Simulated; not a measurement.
# Te2BrSb, PBE: a self-consistent calculation at fixed positions

Program: an electronic-structure code (development build), plane waves with its own PAW datasets. The cell is a known structure type with other elements put in, then strained and with its atoms displaced. It was generated, and needn't be a real material.

## Input

Lengths are in Å, energies in eV and positions fractional. Keys for the starting density, mixing and convergence are left out.

```yaml
crystal:
  lattice:
    - [4.461553, 0.005727, -0.000552]
    - [-2.225817, 3.85478, -0.0014]
    - [-2.230024, 1.279857, 7.279997]
  atoms:
    - { symbol: Te, position: [0.224201, 0.770762, 0.752721] }
    - { symbol: Te, position: [0.791612, 0.285683, 0.260824] }
    - { symbol: Br, position: [0.426377, 0.432772, 0.507647] }
    - { symbol: Sb, position: [0.945244, 0.997798, 0.997103] }
kpoints:
  mp_grid: { grid: [5, 5, 3], shift: [0.5, 0.0, 0.0] }
magnetization:
  spin_polarized: false
scf:
  occupations: { method: fermi_dirac }
  lower_state_search: "off"
hamiltonian:
  pseudopotentials: { kind: paw }
  xc: pbe
basis:
  ecutwfc: 420
```

## Result

- Free energy: -23227.0198 eV per cell, -5806.7550 eV per atom (its zero depends on the PAW datasets)
- Energy extrapolated to zero smearing: -23226.9594 eV per cell
- Valence electrons: 54
- k-points at the start of the run: 38
- Spin: not polarised

Electrons near each atom are the smooth valence density's integral over a sphere (radii in Å: Te 1.40, Br 1.40, Sb 1.40). The spheres may overlap, only waves up to 11 Å⁻¹ are summed, and the values aren't ionic charges.

| Atom | Electrons |
|---|---|
| Te 1 | 13.98 |
| Te 2 | 13.96 |
| Br 3 | 6.00 |
| Sb 4 | 12.88 |

Long-wave Fourier components of the smooth valence density, as its integral over the cell times exp(-iG·r), in electrons:

| h k l | d, Å | Re | Im |
|---|---|---|---|
| 0 0 1 | 7.280 | 6.68 | 0.56 |
| 1 0 0 | 3.807 | 10.9 | 1.48 |
| 0 1 0 | 3.799 | 5.74 | -1.28 |
| 1 -1 -1 | 3.799 | 2.92 | 2.31 |
| 1 0 -1 | 3.646 | -8.38 | 5.19 |
| 0 0 2 | 3.640 | -7.67 | 1.85 |
| 1 -1 0 | 3.638 | -7.87 | 0.72 |
| 0 1 1 | 3.636 | -7.45 | 6.36 |
| 1 0 1 | 3.155 | 30.3 | 2.74 |
| 0 1 -1 | 3.152 | 31.2 | -1.26 |
| 1 -1 -2 | 3.151 | 30.7 | 7.14 |
| 1 0 -2 | 2.896 | 2.99 | 1.11 |
| 1 -1 1 | 2.892 | 8.77 | 3.24 |
| 0 1 2 | 2.890 | 7.72 | -0.85 |

This state isn't known to be the ground state.
